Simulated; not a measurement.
# Sn2Li5, PBE: a self-consistent calculation at fixed positions

Program: an electronic-structure code (development build), plane waves with its own PAW datasets. The cell matches entry 7221114 of the Crystallography Open Database, at 1.039 times its volume per atom.

## Input

Lengths are in Å, energies in eV and positions fractional. Keys for the starting density, mixing and convergence are left out.

```yaml
crystal:
  lattice:
    - [2.400634, 4.15802, 0.0]
    - [-2.400634, 4.15802, 0.0]
    - [0.0, -2.772013, 6.69544]
  atoms:
    - { symbol: Sn, position: [0.0727, 0.0727, 0.2181] }
    - { symbol: Sn, position: [0.9273, 0.9273, 0.7819] }
    - { symbol: Li, position: [0.5, 0.5, 0.5] }
    - { symbol: Li, position: [0.21, 0.21, 0.63] }
    - { symbol: Li, position: [0.79, 0.79, 0.37] }
    - { symbol: Li, position: [0.352, 0.352, 0.056] }
    - { symbol: Li, position: [0.648, 0.648, 0.944] }
kpoints:
  mp_grid: { grid: [5, 5, 3], shift: [0.5, 0.5, 0.0] }
magnetization:
  spin_polarized: false
scf:
  occupations: { method: fermi_dirac }
  lower_state_search: "off"
hamiltonian:
  pseudopotentials: { kind: paw }
  xc: pbe
basis:
  ecutwfc: 420
```

## Result

- Free energy: -13074.6790 eV per cell, -1867.8113 eV per atom (its zero depends on the PAW datasets)
- Energy extrapolated to zero smearing: -13074.6604 eV per cell
- Valence electrons: 43
- k-points at the start of the run: 24
- Spin: not polarised

Electrons near each atom are the smooth valence density's integral over a sphere (radii in Å: Sn 1.40, Li 1.40). The spheres may overlap, only waves up to 11 Å⁻¹ are summed, and the values aren't ionic charges.

| Atom | Electrons |
|---|---|
| Sn 1 | 12.26 |
| Sn 2 | 12.26 |
| Li 3 | 2.49 |
| Li 4 | 2.68 |
| Li 5 | 2.68 |
| Li 6 | 2.59 |
| Li 7 | 2.59 |

Long-wave Fourier components of the smooth valence density, as its integral over the cell times exp(-iG·r), in electrons:

| h k l | d, Å | Re | Im |
|---|---|---|---|
| 0 0 1 | 6.695 | 3.63 | 0.00 |
| 0 1 0 | 4.072 | 14.6 | 0.00 |
| 1 0 0 | 4.072 | 14.6 | 0.00 |
| 1 1 -1 | 4.072 | 14.6 | 0.00 |
| 1 1 0 | 3.842 | 9.19 | 0.00 |
| 0 1 -1 | 3.842 | 9.18 | 0.00 |
| 1 0 -1 | 3.842 | 9.18 | 0.00 |
| 0 0 2 | 3.348 | -12.0 | 0.00 |
| 0 1 1 | 3.203 | -3.65 | 0.00 |
| 1 0 1 | 3.203 | -3.65 | 0.00 |
| 1 1 -2 | 3.203 | -3.66 | 0.00 |
| 1 1 1 | 2.889 | -8.42 | 0.00 |
| 0 1 -2 | 2.889 | -8.40 | 0.00 |
| 1 0 -2 | 2.889 | -8.40 | 0.00 |

This state isn't known to be the ground state.
